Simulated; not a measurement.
# Ti3LaGa2, r2SCAN: a self-consistent calculation at fixed positions

Program: an electronic-structure code (development build), plane waves with its own PAW datasets. The cell is a known structure type with other elements put in, then strained and with its atoms displaced. It was generated, and needn't be a real material.

## Input

Lengths are in Å, energies in eV and positions fractional. Keys for the starting density, mixing and convergence are left out.

```yaml
crystal:
  lattice:
    - [5.606764, -0.004704, -0.060189]
    - [-2.807456, 4.624394, -0.055539]
    - [-0.042072, -0.069118, 4.068493]
  atoms:
    - { symbol: Ti, position: [0.502294, 0.998298, 0.512159] }
    - { symbol: Ti, position: [0.48042, 0.482244, 0.497501] }
    - { symbol: Ti, position: [0.993736, 0.49096, 0.480092] }
    - { symbol: La, position: [0.992717, 0.007631, 0.03592] }
    - { symbol: Ga, position: [0.328918, 0.662262, 0.989988] }
    - { symbol: Ga, position: [0.673588, 0.338142, 0.990359] }
kpoints:
  mp_grid: { grid: [4, 4, 5], shift: [0.0, 0.5, 0.0] }
magnetization:
  spin_polarized: false
scf:
  occupations: { method: fermi_dirac }
  lower_state_search: "off"
hamiltonian:
  pseudopotentials: { kind: paw }
  xc: r2scan
basis:
  ecutwfc: 500
```

## Result

- Free energy: -21358.6441 eV per cell, -3559.7740 eV per atom (its zero depends on the PAW datasets)
- Energy extrapolated to zero smearing: -21358.5336 eV per cell
- Valence electrons: 73
- k-points at the start of the run: 40
- Spin: not polarised

Electrons near each atom are the smooth valence density's integral over a sphere (radii in Å: Ti 1.40, La 1.40, Ga 1.40). The spheres may overlap, only waves up to 11 Å⁻¹ are summed, and the values aren't ionic charges.

| Atom | Electrons |
|---|---|
| Ti 1 | 11.20 |
| Ti 2 | 11.15 |
| Ti 3 | 11.19 |
| La 4 | 8.36 |
| Ga 5 | 12.61 |
| Ga 6 | 12.63 |

Long-wave Fourier components of the smooth valence density, as its integral over the cell times exp(-iG·r), in electrons:

| h k l | d, Å | Re | Im |
|---|---|---|---|
| 1 -1 0 | 4.798 | -13.8 | 1.29 |
| 1 0 0 | 4.788 | -12.9 | -0.25 |
| 0 1 0 | 4.620 | -14.1 | -1.84 |
| 0 0 1 | 4.066 | 0.17 | -0.62 |
| 1 0 -1 | 3.156 | 2.97 | 3.73 |
| 0 1 -1 | 3.107 | 1.91 | 0.91 |
| 1 -1 1 | 3.102 | 2.23 | -1.23 |
| 1 -1 -1 | 3.101 | 2.09 | 1.30 |
| 1 0 1 | 3.045 | 2.87 | -2.07 |
| 0 1 1 | 3.000 | 1.42 | 1.12 |
| 2 -1 0 | 2.803 | 14.4 | -1.10 |
| 1 -2 0 | 2.702 | 13.9 | 0.74 |
| 1 1 0 | 2.697 | 13.8 | 0.76 |
| 2 -2 0 | 2.399 | 12.3 | 0.19 |

This state isn't known to be the ground state.
